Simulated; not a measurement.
# Er4InGe4Hg2, a composed functional: a self-consistent calculation at fixed positions

Program: an electronic-structure code (development build), plane waves with its own PAW datasets. The cell is a known structure type with other elements put in, then strained and with its atoms displaced. It was generated, and needn't be a real material.

## Input

Lengths are in Å, energies in eV and positions fractional. Keys for the starting density, mixing and convergence are left out.

```yaml
crystal:
  lattice:
    - [-0.063549, 4.497725, -0.052006]
    - [8.101232, -2.365043, -0.0304]
    - [2.374644, 0.048552, -7.088044]
  atoms:
    - { symbol: Er, position: [0.347644, 0.80155, 0.378263] }
    - { symbol: Er, position: [0.564926, 0.180448, 0.609356] }
    - { symbol: Er, position: [0.321215, 0.682651, 0.963167] }
    - { symbol: Er, position: [0.661251, 0.319631, 0.096905] }
    - { symbol: In, position: [0.022775, 0.043023, 0.978239] }
    - { symbol: Ge, position: [0.164961, 0.372332, 0.755091] }
    - { symbol: Ge, position: [0.815522, 0.607184, 0.248986] }
    - { symbol: Ge, position: [0.060314, 0.13965, 0.338423] }
    - { symbol: Ge, position: [0.966649, 0.91669, 0.661214] }
    - { symbol: Hg, position: [0.172985, 0.426758, 0.360083] }
    - { symbol: Hg, position: [0.776156, 0.589041, 0.636483] }
kpoints:
  mp_grid: { grid: [4, 3, 3], shift: [0.5, 0.0, 0.0] }
magnetization:
  spin_polarized: false
scf:
  occupations: { method: gaussian, width: 0.0799 }
  lower_state_search: "off"
hamiltonian:
  pseudopotentials: { kind: paw }
  xc: { exchange: { slater: 0.11, rpbe: 0.89 }, correlation: lyp }
basis:
  ecutwfc: 420
```

## Result

- Free energy: -98484.2379 eV per cell, -8953.1125 eV per atom (its zero depends on the PAW datasets)
- Energy extrapolated to zero smearing: -98484.0430 eV per cell
- Valence electrons: 197
- k-points at the start of the run: 18
- Spin: not polarised

Electrons near each atom are the smooth valence density's integral over a sphere (radii in Å: Er 1.40, In 1.40, Ge 1.40, Hg 1.40). The spheres may overlap, only waves up to 11 Å⁻¹ are summed, and the values aren't ionic charges.

| Atom | Electrons |
|---|---|
| Er 1 | 20.02 |
| Er 2 | 20.07 |
| Er 3 | 20.01 |
| Er 4 | 20.05 |
| In 5 | 11.50 |
| Ge 6 | 13.00 |
| Ge 7 | 13.16 |
| Ge 8 | 13.23 |
| Ge 9 | 13.02 |
| Hg 10 | 18.95 |
| Hg 11 | 18.73 |

Long-wave Fourier components of the smooth valence density, as its integral over the cell times exp(-iG·r), in electrons:

| h k l | d, Å | Re | Im |
|---|---|---|---|
| 0 1 0 | 7.630 | -22.3 | -5.36 |
| 0 0 1 | 7.070 | -19.2 | -6.72 |
| 0 1 1 | 6.306 | -4.81 | 10.3 |
| 0 1 -1 | 4.507 | -5.86 | -8.25 |
| 1 -1 0 | 4.353 | -8.40 | -3.68 |
| 1 0 0 | 4.272 | 8.87 | -9.25 |
| 0 2 1 | 3.933 | 0.40 | 7.25 |
| 1 0 1 | 3.855 | -12.3 | -0.40 |
| 1 -1 -1 | 3.828 | -8.81 | -6.40 |
| 0 2 0 | 3.815 | -16.9 | -9.74 |
| 0 1 2 | 3.698 | -8.74 | 7.19 |
| 1 -1 1 | 3.596 | 4.81 | 17.8 |
| 0 0 2 | 3.535 | -3.34 | -4.94 |
| 1 0 -1 | 3.486 | 4.86 | 0.25 |

This state isn't known to be the ground state.
